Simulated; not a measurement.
# Bi4Cu2Hf2, PBE: a self-consistent calculation at fixed positions

Program: an electronic-structure code (development build), plane waves with its own PAW datasets. The cell is disordered. It was generated, and needn't be a real material.

## Input

Lengths are in Å, energies in eV and positions fractional. Keys for the starting density, mixing and convergence are left out.

```yaml
crystal:
  lattice:
    - [6.861883, -1.248836, -0.399438]
    - [0.338935, 6.066604, 0.227312]
    - [0.618626, 0.230483, 4.581564]
  atoms:
    - { symbol: Bi, position: [0.251057, 0.824076, 0.680559] }
    - { symbol: Bi, position: [0.318001, 0.123631, 0.152424] }
    - { symbol: Bi, position: [0.144313, 0.514917, 0.266965] }
    - { symbol: Bi, position: [0.762595, 0.436827, 0.088432] }
    - { symbol: Cu, position: [0.516375, 0.760292, 0.092321] }
    - { symbol: Cu, position: [0.630227, 0.015284, 0.511277] }
    - { symbol: Hf, position: [0.909455, 0.004656, 0.964227] }
    - { symbol: Hf, position: [0.483614, 0.437874, 0.618573] }
kpoints:
  mp_grid: { grid: [3, 3, 4], shift: [0.0, 0.0, 0.0] }
magnetization:
  spin_polarized: false
scf:
  occupations: { method: fermi_dirac }
  lower_state_search: "off"
hamiltonian:
  pseudopotentials: { kind: paw }
  xc: pbe
basis:
  ecutwfc: 420
```

## Result

- Free energy: -94274.4223 eV per cell, -11784.3028 eV per atom (its zero depends on the PAW datasets)
- Energy extrapolated to zero smearing: -94274.3267 eV per cell
- Valence electrons: 150
- k-points at the start of the run: 19
- Spin: not polarised

Electrons near each atom are the smooth valence density's integral over a sphere (radii in Å: Bi 1.40, Cu 1.40, Hf 1.40). The spheres may overlap, only waves up to 11 Å⁻¹ are summed, and the values aren't ionic charges.

| Atom | Electrons |
|---|---|
| Bi 1 | 13.06 |
| Bi 2 | 13.08 |
| Bi 3 | 13.03 |
| Bi 4 | 13.02 |
| Cu 5 | 18.55 |
| Cu 6 | 18.37 |
| Hf 7 | 23.71 |
| Hf 8 | 23.86 |

Long-wave Fourier components of the smooth valence density, as its integral over the cell times exp(-iG·r), in electrons:

| h k l | d, Å | Re | Im |
|---|---|---|---|
| 1 0 0 | 6.909 | -30.2 | 3.21 |
| 0 1 0 | 6.000 | 10.9 | 5.18 |
| 1 -1 0 | 4.861 | 7.37 | 16.7 |
| 0 0 1 | 4.594 | 12.3 | -4.67 |
| 1 1 0 | 4.259 | 20.4 | 7.58 |
| 1 0 1 | 3.972 | 24.6 | 5.03 |
| 0 1 1 | 3.845 | 12.6 | 14.1 |
| 1 0 -1 | 3.694 | 27.4 | 14.2 |
| 0 1 -1 | 3.478 | 12.6 | 4.16 |
| 2 0 0 | 3.455 | 14.2 | 1.90 |
| 1 -1 -1 | 3.387 | 8.12 | -6.66 |
| 1 1 1 | 3.332 | -7.80 | 2.47 |
| 1 -1 1 | 3.292 | 23.7 | 18.9 |
| 2 -1 0 | 3.182 | -15.9 | 1.99 |

This state isn't known to be the ground state.
